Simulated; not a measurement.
# CoIrLi2Ga4, a composed functional: a self-consistent calculation at fixed positions

Program: an electronic-structure code (development build), plane waves with its own PAW datasets. The cell is a crystal's, with a point defect. It was generated, and needn't be a real material.

## Input

Lengths are in Å, energies in eV and positions fractional. Keys for the starting density, mixing and convergence are left out.

```yaml
crystal:
  lattice:
    - [-3.058244, 0.008862, 3.057159]
    - [3.087776, -0.032442, 3.086691]
    - [-0.041304, 6.116056, -0.02358]
  atoms:
    - { symbol: Co, position: [0.013498, 0.983404, 0.984385] }
    - { symbol: Ir, position: [0.479097, 0.419973, 0.480845] }
    - { symbol: Li, position: [0.964908, 0.051491, 0.497803] }
    - { symbol: Li, position: [0.519629, 0.542143, 0.012847] }
    - { symbol: Ga, position: [0.01669, 0.477193, 0.254919] }
    - { symbol: Ga, position: [0.503348, 0.03756, 0.815587] }
    - { symbol: Ga, position: [0.064415, 0.494489, 0.77664] }
    - { symbol: Ga, position: [0.474256, 0.011514, 0.242521] }
kpoints:
  mp_grid: { grid: [3, 3, 2], shift: [0, 0, 0] }
magnetization:
  spin_polarized: false
scf:
  occupations: { method: fermi_dirac }
hamiltonian:
  pseudopotentials: { kind: paw }
  xc:
    exchange: hjs_pbesol
    correlation: pbesol
    exx: { coeff: 0.309, omega: 0.277 }
basis:
  ecutwfc: 420
```

## Result

The hybrid ran on the mesh above. Its free energy and density were then corrected to a 4×4×3 mesh, by adding the change that a PBEsol run showed between the two meshes.

- Free energy: -32386.5121 eV per cell, -4048.3140 eV per atom (its zero depends on the PAW datasets)
- Valence electrons: 92
- k-points at the start of the run: 10
- Spin: not polarised

Electrons near each atom are the smooth valence density's integral over a sphere (radii in Å: Co 1.39, Ir 1.40, Li 1.40, Ga 1.40). The spheres may overlap, only waves up to 11 Å⁻¹ are summed, and the values aren't ionic charges.

| Atom | Electrons |
|---|---|
| Co 1 | 16.87 |
| Ir 2 | 16.20 |
| Li 3 | 3.05 |
| Li 4 | 3.18 |
| Ga 5 | 12.12 |
| Ga 6 | 12.18 |
| Ga 7 | 12.09 |
| Ga 8 | 12.31 |

Long-wave Fourier components of the smooth valence density, as its integral over the cell times exp(-iG·r), in electrons:

| h k l | d, Å | Re | Im |
|---|---|---|---|
| 0 0 1 | 6.115 | 7.74 | -1.61 |
| 0 1 0 | 4.366 | 2.90 | -10.2 |
| 1 0 0 | 4.324 | 0.83 | -9.02 |
| 0 1 -1 | 3.579 | 23.3 | 5.59 |
| 1 0 1 | 3.538 | 18.7 | 2.29 |
| 0 1 1 | 3.528 | 22.2 | 9.00 |
| 1 0 -1 | 3.524 | 16.7 | -3.17 |
| 1 -1 0 | 3.073 | -9.47 | -2.83 |
| 1 1 0 | 3.072 | -11.1 | 9.95 |
| 0 0 2 | 3.058 | -6.86 | 14.2 |
| 1 -1 1 | 2.760 | -3.18 | 1.36 |
| 1 1 -1 | 2.753 | 5.48 | -6.13 |
| 1 1 1 | 2.737 | -5.76 | -2.54 |
| 1 -1 -1 | 2.731 | 0.81 | -1.28 |

This state isn't known to be the ground state.
